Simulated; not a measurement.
# CeAs, a composed functional: a self-consistent calculation at fixed positions

Program: an electronic-structure code (development build), plane waves with its own PAW datasets. The cell matches entry 9008610 of the Crystallography Open Database, at 0.983 times its volume per atom.

## Input

Lengths are in Å, energies in eV and positions fractional. Keys for the starting density, mixing and convergence are left out.

```yaml
crystal:
  lattice:
    - [0.0, 3.01240952, 3.01240952]
    - [3.01240952, 0.0, 3.01240952]
    - [3.01240952, 3.01240952, 0.0]
  atoms:
    - { symbol: Ce, position: [0.0, 0.0, 0.0], spin: 1.0 }
    - { symbol: As, position: [0.5, 0.5, 0.5], spin: 0.0 }
kpoints:
  mp_grid: { grid: [5, 5, 5], shift: [0, 0, 0] }
magnetization:
  spin_polarized: true
scf:
  occupations: { method: fermi_dirac }
hamiltonian:
  pseudopotentials: { kind: paw }
  xc: { preset: r2scan0, exx: 0.28 }
basis:
  ecutwfc: 500
```

## Result

- Free energy: -11456.2892 eV per cell, -5728.1446 eV per atom (its zero depends on the PAW datasets)
- Energy extrapolated to zero smearing: -11456.2888 eV per cell
- Valence electrons: 27
- k-points at the start of the run: 10
- Spin: collinear
- Total spin moment of the cell: about 1.0 μB

Electrons near each atom are the smooth valence density's integral over a sphere (radii in Å: Ce 1.40, As 1.40). The spheres may overlap, only waves up to 11 Å⁻¹ are summed, and the values aren't ionic charges. The spin moments are the program's own, from other spheres that don't overlap.

| Atom | Electrons | Spin moment, μB |
|---|---|---|
| Ce 1 | 9.24 | 0.99 |
| As 2 | 14.32 | -0.02 |

Long-wave Fourier components of the smooth valence density, as its integral over the cell times exp(-iG·r), in electrons:

| h k l | d, Å | Re | Im |
|---|---|---|---|
| 0 1 0 | 3.478 | -5.48 | 0.00 |
| 1 0 0 | 3.478 | -5.48 | 0.00 |
| 0 0 1 | 3.478 | -5.48 | 0.00 |
| 1 1 1 | 3.478 | -5.48 | 0.00 |
| 0 1 1 | 3.012 | 14.8 | 0.00 |
| 1 0 1 | 3.012 | 14.8 | 0.00 |
| 1 1 0 | 3.012 | 14.8 | 0.00 |
| 0 1 -1 | 2.130 | 9.56 | 0.00 |
| 1 0 -1 | 2.130 | 9.56 | 0.00 |
| 1 1 2 | 2.130 | 9.56 | 0.00 |
| 1 2 1 | 2.130 | 9.56 | 0.00 |
| 1 -1 0 | 2.130 | 9.56 | 0.00 |
| 2 1 1 | 2.130 | 9.56 | 0.00 |
| 0 1 2 | 1.817 | -5.42 | 0.00 |

This state isn't known to be the ground state. A hybrid can settle in a wrong state on a partly filled d or f shell, so these values are doubtful.
